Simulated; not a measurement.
# Sn4Pd4Y4, r2SCAN: a self-consistent calculation at fixed positions

Program: an electronic-structure code (development build), plane waves with its own PAW datasets. The cell is a known structure type with other elements put in, at an estimated volume. It was generated, and needn't be a real material.

## Input

Lengths are in Å, energies in eV and positions fractional. Keys for the starting density, mixing and convergence are left out.

```yaml
crystal:
  lattice:
    - [7.385753, 0.0, 0.0]
    - [0.0, 4.604321, 0.0]
    - [0.0, 0.0, 7.944731]
  atoms:
    - { symbol: Sn, position: [0.301, 0.25, 0.41] }
    - { symbol: Sn, position: [0.199, 0.75, 0.91] }
    - { symbol: Sn, position: [0.801, 0.25, 0.09] }
    - { symbol: Sn, position: [0.699, 0.75, 0.59] }
    - { symbol: Pd, position: [0.199, 0.25, 0.09] }
    - { symbol: Pd, position: [0.301, 0.75, 0.59] }
    - { symbol: Pd, position: [0.699, 0.25, 0.41] }
    - { symbol: Pd, position: [0.801, 0.75, 0.91] }
    - { symbol: "Y", position: [0.0, 0.25, 0.7] }
    - { symbol: "Y", position: [0.5, 0.75, 0.2] }
    - { symbol: "Y", position: [0.5, 0.25, 0.8] }
    - { symbol: "Y", position: [0.0, 0.75, 0.3] }
kpoints:
  mp_grid: { grid: [3, 4, 3], shift: [0.0, 0.5, 0.0] }
magnetization:
  spin_polarized: false
scf:
  occupations: { method: fermi_dirac }
  lower_state_search: "off"
hamiltonian:
  pseudopotentials: { kind: paw }
  xc: r2scan
basis:
  ecutwfc: 500
```

## Result

- Free energy: -67548.3577 eV per cell, -5629.0298 eV per atom (its zero depends on the PAW datasets)
- Energy extrapolated to zero smearing: -67548.2702 eV per cell
- Valence electrons: 172
- k-points at the start of the run: 8
- Spin: not polarised

Electrons near each atom are the smooth valence density's integral over a sphere (radii in Å: Sn 1.40, Pd 1.40, Y 1.40). The spheres may overlap, only waves up to 11 Å⁻¹ are summed, and the values aren't ionic charges.

| Atom | Electrons |
|---|---|
| Sn 1 | 12.44 |
| Sn 2 | 12.44 |
| Sn 3 | 12.44 |
| Sn 4 | 12.44 |
| Pd 5 | 17.39 |
| Pd 6 | 17.39 |
| Pd 7 | 17.39 |
| Pd 8 | 17.39 |
| Y 9 | 8.76 |
| Y 10 | 8.76 |
| Y 11 | 8.76 |
| Y 12 | 8.76 |

Long-wave Fourier components of the smooth valence density, as its integral over the cell times exp(-iG·r), in electrons:

| h k l | d, Å | Re | Im |
|---|---|---|---|
| 1 0 1 | 5.409 | 18.7 | 0.00 |
| 1 0 -1 | 5.409 | 18.7 | 0.00 |
| 0 1 1 | 3.984 | -25.6 | 0.00 |
| 0 1 -1 | 3.984 | 25.6 | 0.00 |
| 0 0 2 | 3.972 | 18.8 | 0.00 |
| 2 0 0 | 3.693 | -48.3 | 0.00 |
| 1 1 1 | 3.506 | -12.2 | 0.00 |
| 1 1 -1 | 3.506 | -12.2 | 0.00 |
| 1 -1 1 | 3.506 | 12.2 | 0.00 |
| 1 -1 -1 | 3.506 | 12.2 | 0.00 |
| 1 0 2 | 3.498 | -13.1 | 0.00 |
| 1 0 -2 | 3.498 | 13.1 | 0.00 |
| 2 0 1 | 3.349 | -4.71 | 0.00 |
| 2 0 -1 | 3.349 | 4.71 | 0.00 |

This state isn't known to be the ground state.
